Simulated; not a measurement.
# F8Pd2, r2SCAN: a self-consistent calculation at fixed positions

Program: an electronic-structure code (development build), plane waves with its own PAW datasets. The cell is strained, with displaced atoms. It was generated, and needn't be a real material.

## Input

Lengths are in Å, energies in eV and positions fractional. Keys for the starting density, mixing and convergence are left out.

```yaml
crystal:
  lattice:
    - [-0.044258, 4.679217, 2.969735]
    - [0.030288, -4.617471, 2.87184]
    - [4.718818, -0.068545, -2.93198]
  atoms:
    - { symbol: F, position: [0.288941, 0.010279, 0.322783] }
    - { symbol: F, position: [0.708423, 0.992904, 0.686461] }
    - { symbol: F, position: [0.724088, 0.979966, 0.203409] }
    - { symbol: F, position: [0.762777, 0.533501, 0.774023] }
    - { symbol: F, position: [0.811629, 0.542314, 0.366567] }
    - { symbol: F, position: [0.176869, 0.441759, 0.689447] }
    - { symbol: F, position: [0.221463, 0.417109, 0.1658] }
    - { symbol: F, position: [0.235834, 0.034826, 0.837044] }
    - { symbol: Pd, position: [0.99288, 0.021381, 0.998648] }
    - { symbol: Pd, position: [0.727985, 0.223506, 0.473145] }
kpoints:
  mp_grid: { grid: [4, 4, 4], shift: [0.5, 0.5, 0.5] }
magnetization:
  spin_polarized: false
scf:
  occupations: { method: gaussian, width: 0.0258 }
  lower_state_search: "off"
hamiltonian:
  pseudopotentials: { kind: paw }
  xc: r2scan
basis:
  ecutwfc: 500
```

## Result

- Free energy: -20437.8572 eV per cell, -2043.7857 eV per atom (its zero depends on the PAW datasets)
- Energy extrapolated to zero smearing: -20437.8572 eV per cell
- Valence electrons: 92
- k-points at the start of the run: 32
- Spin: not polarised

Electrons near each atom are the smooth valence density's integral over a sphere (radii in Å: F 0.96, Pd 1.40). The spheres may overlap, only waves up to 11 Å⁻¹ are summed, and the values aren't ionic charges.

| Atom | Electrons |
|---|---|
| F 1 | 6.68 |
| F 2 | 6.77 |
| F 3 | 6.87 |
| F 4 | 6.73 |
| F 5 | 6.65 |
| F 6 | 6.61 |
| F 7 | 6.77 |
| F 8 | 6.68 |
| Pd 9 | 18.13 |
| Pd 10 | 18.44 |

Long-wave Fourier components of the smooth valence density, as its integral over the cell times exp(-iG·r), in electrons:

| h k l | d, Å | Re | Im |
|---|---|---|---|
| 0 0 1 | 4.711 | -2.40 | -0.74 |
| 1 -1 0 | 4.647 | 0.54 | 2.81 |
| 1 0 -1 | 4.435 | 14.5 | -20.3 |
| 1 0 0 | 4.389 | 15.3 | 14.5 |
| 0 1 0 | 4.355 | 17.2 | -18.7 |
| 0 1 -1 | 4.338 | 15.6 | 12.7 |
| 1 -1 -1 | 3.335 | 26.6 | 1.74 |
| 1 -1 1 | 3.282 | 27.8 | 7.12 |
| 1 1 -1 | 2.920 | 0.01 | -1.92 |
| 1 0 -2 | 2.674 | 10.8 | 7.90 |
| 2 -1 -1 | 2.661 | 9.78 | 9.16 |
| 0 1 1 | 2.650 | 9.10 | 4.34 |
| 1 0 1 | 2.644 | 11.3 | -11.8 |
| 0 1 -2 | 2.639 | 9.36 | -12.9 |

This state isn't known to be the ground state.
